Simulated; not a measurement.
# MgAlSb5, RPBE: a self-consistent calculation at fixed positions

Program: an electronic-structure code (development build), plane waves with its own PAW datasets. The cell is a known structure type with other elements put in, at an estimated volume, with no exact symmetry. It was generated, and needn't be a real material.

## Input

Lengths are in Å, energies in eV and positions fractional. Keys for the starting density, mixing and convergence are left out.

```yaml
crystal:
  lattice:
    - [0.09668637, -0.00587939, 4.48019636]
    - [4.73286448, -3.95101092, 2.34434805]
    - [4.44654317, 3.72591282, -2.14600889]
  atoms:
    - { symbol: Mg, position: [0.982514, 0.033726, 0.960513] }
    - { symbol: Al, position: [0.977896, 0.512131, 0.511432] }
    - { symbol: Sb, position: [0.050146, 0.718347, 0.748887] }
    - { symbol: Sb, position: [0.973899, 0.257972, 0.241855] }
    - { symbol: Sb, position: [0.443881, 0.495431, 0.460834] }
    - { symbol: Sb, position: [0.749923, 0.787431, 0.252672] }
    - { symbol: Sb, position: [0.166837, 0.229603, 0.753571] }
kpoints:
  mp_grid: { grid: [5, 3, 3], shift: [0.0, 0.0, 0.0] }
magnetization:
  spin_polarized: false
scf:
  occupations: { method: fermi_dirac }
  lower_state_search: "off"
hamiltonian:
  pseudopotentials: { kind: paw }
  xc: rpbe
basis:
  ecutwfc: 420
```

## Result

- Free energy: -34916.3819 eV per cell, -4988.0546 eV per atom (its zero depends on the PAW datasets)
- Energy extrapolated to zero smearing: -34916.3247 eV per cell
- Valence electrons: 88
- k-points at the start of the run: 23
- Spin: not polarised

Electrons near each atom are the smooth valence density's integral over a sphere (radii in Å: Mg 1.40, Al 1.40, Sb 1.40). The spheres may overlap, only waves up to 11 Å⁻¹ are summed, and the values aren't ionic charges.

| Atom | Electrons |
|---|---|
| Mg 1 | 9.67 |
| Al 2 | 4.97 |
| Sb 3 | 13.53 |
| Sb 4 | 13.34 |
| Sb 5 | 13.58 |
| Sb 6 | 13.46 |
| Sb 7 | 13.60 |

Long-wave Fourier components of the smooth valence density, as its integral over the cell times exp(-iG·r), in electrons:

| h k l | d, Å | Re | Im |
|---|---|---|---|
| 0 1 0 | 6.027 | -4.73 | -2.59 |
| 0 0 1 | 5.742 | -5.08 | -0.71 |
| 0 1 1 | 4.582 | 20.9 | -0.88 |
| 1 1 0 | 4.093 | -0.09 | -0.98 |
| 1 0 -1 | 3.956 | -7.36 | -5.54 |
| 1 1 -1 | 3.868 | 10.4 | -6.71 |
| 1 0 0 | 3.864 | 25.0 | -2.81 |
| 0 1 -1 | 3.832 | 18.7 | -4.14 |
| 1 2 0 | 3.050 | -29.1 | -8.80 |
| 0 2 0 | 3.013 | -17.6 | -3.36 |
| 1 1 1 | 2.972 | -9.52 | -3.33 |
| 1 -1 -1 | 2.936 | -15.9 | 3.36 |
| 0 2 1 | 2.887 | 7.81 | -3.79 |
| 0 0 2 | 2.871 | -20.0 | 6.96 |

This state isn't known to be the ground state.
